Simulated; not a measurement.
# B2Fe2Ho, a composed functional +U: a self-consistent calculation at fixed positions

Program: an electronic-structure code (development build), plane waves with its own PAW datasets. The cell matches entry 1510689 of the Crystallography Open Database, at 1.014 times its volume per atom.

## Input

Lengths are in Å, energies in eV and positions fractional. Keys for the starting density, mixing and convergence are left out.

```yaml
crystal:
  lattice:
    - [-1.77181491, 1.77181491, 4.73471945]
    - [1.77181491, -1.77181491, 4.73471945]
    - [1.77181491, 1.77181491, -4.73471945]
  atoms:
    - { symbol: B, position: [0.375, 0.375, 0.0] }
    - { symbol: B, position: [0.625, 0.625, 0.0] }
    - { symbol: Fe, position: [0.75, 0.25, 0.5] }
    - { symbol: Fe, position: [0.25, 0.75, 0.5] }
    - { symbol: Ho, position: [0.0, 0.0, 0.0] }
kpoints:
  mp_grid: { grid: [5, 5, 7], shift: [0.0, 0.0, 0.5] }
magnetization:
  spin_polarized: false
scf:
  occupations: { method: gaussian, width: 0.0766 }
hamiltonian:
  pseudopotentials: { kind: paw }
  xc: { exchange: { rpbe: 0.56, b88: 0.44 }, correlation: lda }
  hubbard:
    projectors: all-electron-ortho-atomic
    sites:
      - { species: Fe, l: d, u_eff: 2.87 }
      - { species: Ho, l: f, u_eff: 2.3 }
basis:
  ecutwfc: 420
```

## Result

- Free energy: -20757.8977 eV per cell, -4151.5795 eV per atom (its zero depends on the PAW datasets)
- Energy extrapolated to zero smearing: -20757.8894 eV per cell
- Valence electrons: 59
- k-points at the start of the run: 88 (the crystal's symmetry wasn't imposed)
- Spin: not polarised

Electrons near each atom are the smooth valence density's integral over a sphere (radii in Å: B 1.15, Fe 1.40, Ho 1.40). The spheres may overlap, only waves up to 11 Å⁻¹ are summed, and the values aren't ionic charges.

| Atom | Electrons |
|---|---|
| B 1 | 2.92 |
| B 2 | 2.92 |
| Fe 3 | 16.33 |
| Fe 4 | 16.33 |
| Ho 5 | 19.06 |

Eigenvalues of the Hubbard occupation matrices (for one spin):

- Fe 3 3d: 0.58 0.62 0.67 0.77 0.84
- Fe 4 3d: 0.58 0.62 0.67 0.77 0.84
- Ho 5 4f: 0.04 0.24 0.99 0.99 0.99 1.00 1.00

Long-wave Fourier components of the smooth valence density, as its integral over the cell times exp(-iG·r), in electrons:

| h k l | d, Å | Re | Im |
|---|---|---|---|
| 1 1 -1 | 4.735 | -10.6 | 0.00 |
| 0 1 0 | 3.319 | 12.2 | 0.00 |
| 0 1 -1 | 3.319 | 12.2 | 0.00 |
| 1 0 0 | 3.319 | 12.2 | 0.00 |
| 1 0 -1 | 3.319 | 12.2 | 0.00 |
| 0 0 1 | 2.506 | -6.61 | 0.00 |
| 1 -1 0 | 2.506 | -6.60 | 0.00 |
| 2 2 -2 | 2.367 | 28.9 | 0.00 |
| 1 2 -2 | 2.357 | 12.5 | 0.00 |
| 1 2 -1 | 2.357 | 12.5 | 0.00 |
| 2 1 -2 | 2.357 | 12.5 | 0.00 |
| 2 1 -1 | 2.357 | 12.5 | 0.00 |
| 2 0 -1 | 2.215 | 29.0 | 0.00 |
| 0 2 -1 | 2.215 | 29.0 | 0.00 |

This state isn't known to be the ground state.
